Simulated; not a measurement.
# K2Se, PBE: a self-consistent calculation at fixed positions

Program: an electronic-structure code (development build), plane waves with its own PAW datasets. The cell is strained, with displaced atoms. It was generated, and needn't be a real material.

## Input

Lengths are in Å, energies in eV and positions fractional. Keys for the starting density, mixing and convergence are left out.

```yaml
crystal:
  lattice:
    - [-0.095823, 3.766122, 3.684804]
    - [3.804602, -0.086527, 3.675508]
    - [3.750966, 3.703191, -0.032892]
  atoms:
    - { symbol: K, position: [0.266971, 0.249668, 0.246492] }
    - { symbol: K, position: [0.757225, 0.747797, 0.758214] }
    - { symbol: Se, position: [0.994844, 0.989318, 8.4e-05] }
kpoints:
  mp_grid: { grid: [4, 4, 4], shift: [0.0, 0.0, 0.5] }
magnetization:
  spin_polarized: false
scf:
  occupations: { method: gaussian, width: 0.0616 }
  lower_state_search: "off"
hamiltonian:
  pseudopotentials: { kind: paw }
  xc: pbe
basis:
  ecutwfc: 420
```

## Result

- Free energy: -8547.8950 eV per cell, -2849.2983 eV per atom (its zero depends on the PAW datasets)
- Energy extrapolated to zero smearing: -8547.8950 eV per cell
- Valence electrons: 34
- k-points at the start of the run: 32
- Spin: not polarised

Electrons near each atom are the smooth valence density's integral over a sphere (radii in Å: K 1.40, Se 1.40). The spheres may overlap, only waves up to 11 Å⁻¹ are summed, and the values aren't ionic charges.

| Atom | Electrons |
|---|---|
| K 1 | 7.87 |
| K 2 | 7.86 |
| Se 3 | 15.03 |

Long-wave Fourier components of the smooth valence density, as its integral over the cell times exp(-iG·r), in electrons:

| h k l | d, Å | Re | Im |
|---|---|---|---|
| 1 0 0 | 4.410 | 13.1 | 0.47 |
| 0 1 0 | 4.396 | 13.4 | 0.91 |
| 0 0 1 | 4.317 | 13.9 | -0.01 |
| 1 1 1 | 4.266 | 13.3 | 1.32 |
| 0 1 1 | 3.823 | 0.46 | 0.92 |
| 1 0 1 | 3.776 | 0.54 | 1.48 |
| 1 1 0 | 3.696 | 0.48 | 2.03 |
| 1 -1 0 | 2.741 | 19.4 | -1.13 |
| 1 0 -1 | 2.673 | 19.0 | -0.22 |
| 0 1 -1 | 2.650 | 18.8 | 0.87 |
| 1 2 1 | 2.642 | 18.6 | 0.98 |
| 1 1 2 | 2.635 | 18.6 | 0.11 |
| 2 1 1 | 2.633 | 18.5 | -0.10 |
| 1 -1 -1 | 2.327 | 9.31 | -0.33 |

This state isn't known to be the ground state.
